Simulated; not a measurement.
# Ni8B8Nb8, a composed functional: a self-consistent calculation at fixed positions

Program: an electronic-structure code (development build), plane waves with its own PAW datasets. The cell is a slab in vacuum. It was generated, and needn't be a real material.

## Input

Lengths are in Å, energies in eV and positions fractional. Keys for the starting density, mixing and convergence are left out.

```yaml
crystal:
  lattice:
    - [3.280238, 0.0, 0.0]
    - [-0.012167, -3.15769, 0.0]
    - [0.0, 0.0, 42.90971661]
  atoms:
    - { symbol: Ni, position: [0.694558, 0.691966, 0.32904886] }
    - { symbol: Ni, position: [0.321403, 0.682673, 0.49108573] }
    - { symbol: Ni, position: [0.701453, 0.659532, 0.64734592] }
    - { symbol: Ni, position: [0.265394, 0.628335, 0.80190967] }
    - { symbol: Ni, position: [0.758493, 0.234862, 0.19809033] }
    - { symbol: Ni, position: [0.307883, 0.223254, 0.35239535] }
    - { symbol: Ni, position: [0.731445, 0.146168, 0.51211654] }
    - { symbol: Ni, position: [0.230562, 0.131565, 0.67718406] }
    - { symbol: B, position: [0.813057, 0.692581, 0.28008333] }
    - { symbol: B, position: [0.252161, 0.720284, 0.43461086] }
    - { symbol: B, position: [0.749501, 0.781611, 0.59555587] }
    - { symbol: B, position: [0.164344, 0.612722, 0.75191955] }
    - { symbol: B, position: [0.704873, 0.258417, 0.25131463] }
    - { symbol: B, position: [0.35354, 0.147836, 0.41141444] }
    - { symbol: B, position: [0.693776, 0.18844, 0.56836717] }
    - { symbol: B, position: [0.206924, 0.22105, 0.73157007] }
    - { symbol: Nb, position: [0.252015, 0.65369, 0.23197249] }
    - { symbol: Nb, position: [0.776334, 0.718568, 0.39040433] }
    - { symbol: Nb, position: [0.26885, 0.701529, 0.54810394] }
    - { symbol: Nb, position: [0.683144, 0.587023, 0.69960945] }
    - { symbol: Nb, position: [0.16055, 0.190738, 0.29978943] }
    - { symbol: Nb, position: [0.669403, 0.20169, 0.45397111] }
    - { symbol: Nb, position: [0.18794, 0.174756, 0.61139474] }
    - { symbol: Nb, position: [0.718256, 0.181389, 0.76880889] }
kpoints:
  mp_grid: { grid: [6, 6, 1], shift: [0.5, 0.5, 0.0] }
magnetization:
  spin_polarized: false
scf:
  occupations: { method: gaussian, width: 0.1481 }
  lower_state_search: "off"
hamiltonian:
  pseudopotentials: { kind: paw }
  xc: { exchange: { slater: 0.66, rpw86: 0.34 }, correlation: pbesol }
efield:
  axis: 3
  dipole_correction: true
basis:
  ecutwfc: 420
```

## Result

- Free energy: -83297.8432 eV per cell, -3470.7435 eV per atom (its zero depends on the PAW datasets)
- Energy extrapolated to zero smearing: -83297.7778 eV per cell
- Valence electrons: 272
- k-points at the start of the run: 18
- Spin: not polarised

Electrons near each atom are the smooth valence density's integral over a sphere (radii in Å: Ni 1.38, B 1.15, Nb 1.40). The spheres may overlap, only waves up to 11 Å⁻¹ are summed, and the values aren't ionic charges.

| Atom | Electrons |
|---|---|
| Ni 1 | 18.25 |
| Ni 2 | 18.12 |
| Ni 3 | 18.03 |
| Ni 4 | 17.51 |
| Ni 5 | 17.43 |
| Ni 6 | 18.06 |
| Ni 7 | 18.04 |
| Ni 8 | 18.21 |
| B 9 | 3.13 |
| B 10 | 3.17 |
| B 11 | 3.24 |
| B 12 | 3.38 |
| B 13 | 3.02 |
| B 14 | 3.26 |
| B 15 | 3.09 |
| B 16 | 3.29 |
| Nb 17 | 11.48 |
| Nb 18 | 11.46 |
| Nb 19 | 11.49 |
| Nb 20 | 11.69 |
| Nb 21 | 11.79 |
| Nb 22 | 11.73 |
| Nb 23 | 11.63 |
| Nb 24 | 11.64 |

Long-wave Fourier components of the smooth valence density, as the integral over the cell of the density times exp(-iG·r), in electrons:

| h k l | d, Å | Re | Im |
|---|---|---|---|
| 0 0 1 | 42.910 | -123 | 1.11 |
| 0 0 2 | 21.455 | -48.5 | 0.15 |
| 0 0 3 | 14.303 | 14.0 | -0.95 |
| 0 0 4 | 10.727 | 23.4 | -0.99 |
| 0 0 5 | 8.582 | -5.25 | 3.03 |
| 0 0 6 | 7.152 | 57.8 | -2.75 |
| 0 0 7 | 6.130 | -73.3 | 1.03 |
| 0 0 8 | 5.364 | -13.6 | 0.93 |
| 0 0 9 | 4.768 | 30.1 | -1.55 |
| 0 0 10 | 4.291 | 27.5 | -1.61 |
| 0 0 11 | 3.901 | -21.8 | 6.98 |
| 0 0 12 | 3.576 | 1.66 | -7.92 |
| 0 0 13 | 3.301 | -19.5 | 1.45 |
| 1 0 0 | 3.280 | -22.1 | 1.13 |

This state isn't known to be the ground state. Spin polarisation was switched off, and a magnetic state may lie much lower.
